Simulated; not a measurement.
# PbSe, r2SCAN: a self-consistent calculation at fixed positions

Program: an electronic-structure code (development build), plane waves with its own PAW datasets. The cell matches entry 9000002 of the Crystallography Open Database, at 1.032 times its volume per atom.

## Input

Lengths are in Å, energies in eV and positions fractional. Keys for the starting density, mixing and convergence are left out.

```yaml
crystal:
  lattice:
    - [0.0, 3.102905, 3.102905]
    - [3.102905, 0.0, 3.102905]
    - [3.102905, 3.102905, 0.0]
  atoms:
    - { symbol: Pb, position: [0.0, 0.0, 0.0] }
    - { symbol: Se, position: [0.5, 0.5, 0.5] }
kpoints:
  mp_grid: { grid: [5, 5, 5], shift: [0.0, 0.0, 0.0] }
magnetization:
  spin_polarized: false
scf:
  occupations: { method: fermi_dirac }
  lower_state_search: "off"
hamiltonian:
  pseudopotentials: { kind: paw }
  xc: r2scan
basis:
  ecutwfc: 500
```

## Result

- Free energy: -17400.3381 eV per cell, -8700.1690 eV per atom (its zero depends on the PAW datasets)
- Energy extrapolated to zero smearing: -17400.3379 eV per cell
- Valence electrons: 30
- k-points at the start of the run: 10
- Spin: not polarised

Electrons near each atom are the smooth valence density's integral over a sphere (radii in Å: Pb 1.40, Se 1.40). The spheres may overlap, only waves up to 11 Å⁻¹ are summed, and the values aren't ionic charges.

| Atom | Electrons |
|---|---|
| Pb 1 | 11.84 |
| Se 2 | 15.00 |

Long-wave Fourier components of the smooth valence density, as its integral over the cell times exp(-iG·r), in electrons:

| h k l | d, Å | Re | Im |
|---|---|---|---|
| 0 0 1 | 3.583 | -3.39 | 0.00 |
| 0 1 0 | 3.583 | -3.39 | 0.00 |
| 1 0 0 | 3.583 | -3.39 | 0.00 |
| 1 1 1 | 3.583 | -3.39 | 0.00 |
| 0 1 1 | 3.103 | 18.9 | 0.00 |
| 1 0 1 | 3.103 | 18.9 | 0.00 |
| 1 1 0 | 3.103 | 18.9 | 0.00 |
| 1 2 1 | 2.194 | 13.5 | 0.00 |
| 2 1 1 | 2.194 | 13.5 | 0.00 |
| 0 1 -1 | 2.194 | 13.5 | 0.00 |
| 1 0 -1 | 2.194 | 13.5 | 0.00 |
| 1 1 2 | 2.194 | 13.5 | 0.00 |
| 1 -1 0 | 2.194 | 13.5 | 0.00 |
| 0 1 2 | 1.871 | -3.38 | 0.00 |

This state isn't known to be the ground state.
